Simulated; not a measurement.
# CoCl4, r2SCANh: a self-consistent calculation at fixed positions

Program: an electronic-structure code (development build), plane waves with its own PAW datasets. The cell is a known structure type with other elements put in, at an estimated volume. It was generated, and needn't be a real material.

## Input

Lengths are in Å, energies in eV and positions fractional. Keys for the starting density, mixing and convergence are left out.

```yaml
crystal:
  lattice:
    - [0.0, 5.12271796, 0.0]
    - [5.12271796, 0.0, 0.0]
    - [2.56135848, 2.56135848, -5.09759015]
  atoms:
    - { symbol: Co, position: [0.0, 0.0, 0.0], spin: 3.0 }
    - { symbol: Cl, position: [0.5, 0.0, 0.0] }
    - { symbol: Cl, position: [0.0, 0.5, 0.0] }
    - { symbol: Cl, position: [0.2277, 0.2277, 0.5446] }
    - { symbol: Cl, position: [0.7723, 0.7723, 0.4554] }
kpoints:
  mp_grid: { grid: [2, 2, 2], shift: [0, 0, 0] }
magnetization:
  spin_polarized: true
scf:
  occupations: { method: fermi_dirac }
hamiltonian:
  pseudopotentials: { kind: paw }
  xc: r2scanh
basis:
  ecutwfc: 500
```

## Result

The hybrid ran on the mesh above. Its free energy and density were then corrected to a 4×4×4 mesh, by adding the change that an r2SCAN run showed between the two meshes.

- Free energy: -9465.7349 eV per cell, -1893.1470 eV per atom (its zero depends on the PAW datasets)
- Valence electrons: 45
- k-points at the start of the run: 4
- Spin: collinear
- Total spin moment of the cell: about 5.0 μB

Electrons near each atom are the smooth valence density's integral over a sphere (radii in Å: Co 1.39, Cl 1.28). The spheres may overlap, only waves up to 11 Å⁻¹ are summed, and the values aren't ionic charges. The spin moments are the program's own, from other spheres that don't overlap.

| Atom | Electrons | Spin moment, μB |
|---|---|---|
| Co 1 | 15.83 | 3.00 |
| Cl 2 | 6.10 | 0.35 |
| Cl 3 | 6.10 | 0.35 |
| Cl 4 | 6.04 | 0.44 |
| Cl 5 | 6.04 | 0.44 |

Long-wave Fourier components of the smooth valence density, as its integral over the cell times exp(-iG·r), in electrons:

| h k l | d, Å | Re | Im |
|---|---|---|---|
| 0 0 1 | 5.098 | 15.2 | 0.00 |
| 0 1 0 | 4.577 | 15.7 | 0.00 |
| 0 1 1 | 4.577 | 15.7 | 0.00 |
| 1 0 0 | 4.577 | 15.7 | 0.00 |
| 1 0 1 | 4.577 | 15.7 | 0.00 |
| 1 -1 0 | 3.622 | 13.2 | 0.00 |
| 1 1 1 | 3.622 | 13.2 | 0.00 |
| 1 -1 1 | 2.953 | -0.99 | 0.00 |
| 1 -1 -1 | 2.953 | -0.99 | 0.00 |
| 1 1 0 | 2.953 | -0.99 | 0.00 |
| 1 1 2 | 2.953 | -0.99 | 0.00 |
| 0 1 2 | 2.832 | 9.16 | 0.00 |
| 0 1 -1 | 2.832 | 9.16 | 0.00 |
| 1 0 2 | 2.832 | 9.16 | 0.00 |

This state isn't known to be the ground state.
